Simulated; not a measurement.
# Pd2InNd, LDA: a self-consistent calculation at fixed positions

Program: an electronic-structure code (development build), plane waves with its own PAW datasets. The cell is a known structure type with other elements put in, at an estimated volume. It was generated, and needn't be a real material.

## Input

Lengths are in Å, energies in eV and positions fractional. Keys for the starting density, mixing and convergence are left out.

```yaml
crystal:
  lattice:
    - [0.0, 3.407916, 3.407916]
    - [3.407916, 0.0, 3.407916]
    - [3.407916, 3.407916, 0.0]
  atoms:
    - { symbol: Pd, position: [0.25, 0.25, 0.25] }
    - { symbol: Pd, position: [0.75, 0.75, 0.75] }
    - { symbol: In, position: [0.0, 0.0, 0.0] }
    - { symbol: Nd, position: [0.5, 0.5, 0.5] }
kpoints:
  mp_grid: { grid: [5, 5, 5], shift: [0.0, 0.0, 0.0] }
magnetization:
  spin_polarized: false
scf:
  occupations: { method: fermi_dirac, width: 0.0165 }
  lower_state_search: "off"
hamiltonian:
  pseudopotentials: { kind: paw }
  xc: lda
basis:
  ecutwfc: 420
```

## Result

- Free energy: -26291.4106 eV per cell, -6572.8526 eV per atom (its zero depends on the PAW datasets)
- Energy extrapolated to zero smearing: -26291.4001 eV per cell
- Valence electrons: 63
- k-points at the start of the run: 10
- Spin: not polarised

Electrons near each atom are the smooth valence density's integral over a sphere (radii in Å: Pd 1.40, In 1.40, Nd 1.40). The spheres may overlap, only waves up to 11 Å⁻¹ are summed, and the values aren't ionic charges.

| Atom | Electrons |
|---|---|
| Pd 1 | 17.30 |
| Pd 2 | 17.30 |
| In 3 | 11.55 |
| Nd 4 | 11.64 |

Long-wave Fourier components of the smooth valence density, as the integral over the cell of the density times exp(-iG·r), in electrons:

| h k l | d, Å | Re | Im |
|---|---|---|---|
| 0 1 0 | 3.935 | 0.54 | 0.00 |
| 1 0 0 | 3.935 | 0.54 | 0.00 |
| 0 0 1 | 3.935 | 0.54 | 0.00 |
| 1 1 1 | 3.935 | 0.54 | 0.00 |
| 0 1 1 | 3.408 | -9.61 | 0.00 |
| 1 0 1 | 3.408 | -9.61 | 0.00 |
| 1 1 0 | 3.408 | -9.61 | 0.00 |
| 1 -1 0 | 2.410 | 29.5 | 0.00 |
| 0 1 -1 | 2.410 | 29.5 | 0.00 |
| 1 0 -1 | 2.410 | 29.5 | 0.00 |
| 1 2 1 | 2.410 | 29.5 | 0.00 |
| 2 1 1 | 2.410 | 29.5 | 0.00 |
| 1 1 2 | 2.410 | 29.5 | 0.00 |
| 1 -1 1 | 2.055 | 1.56 | 0.00 |

This state isn't known to be the ground state. Spin polarisation was switched off, and a magnetic state may lie much lower.
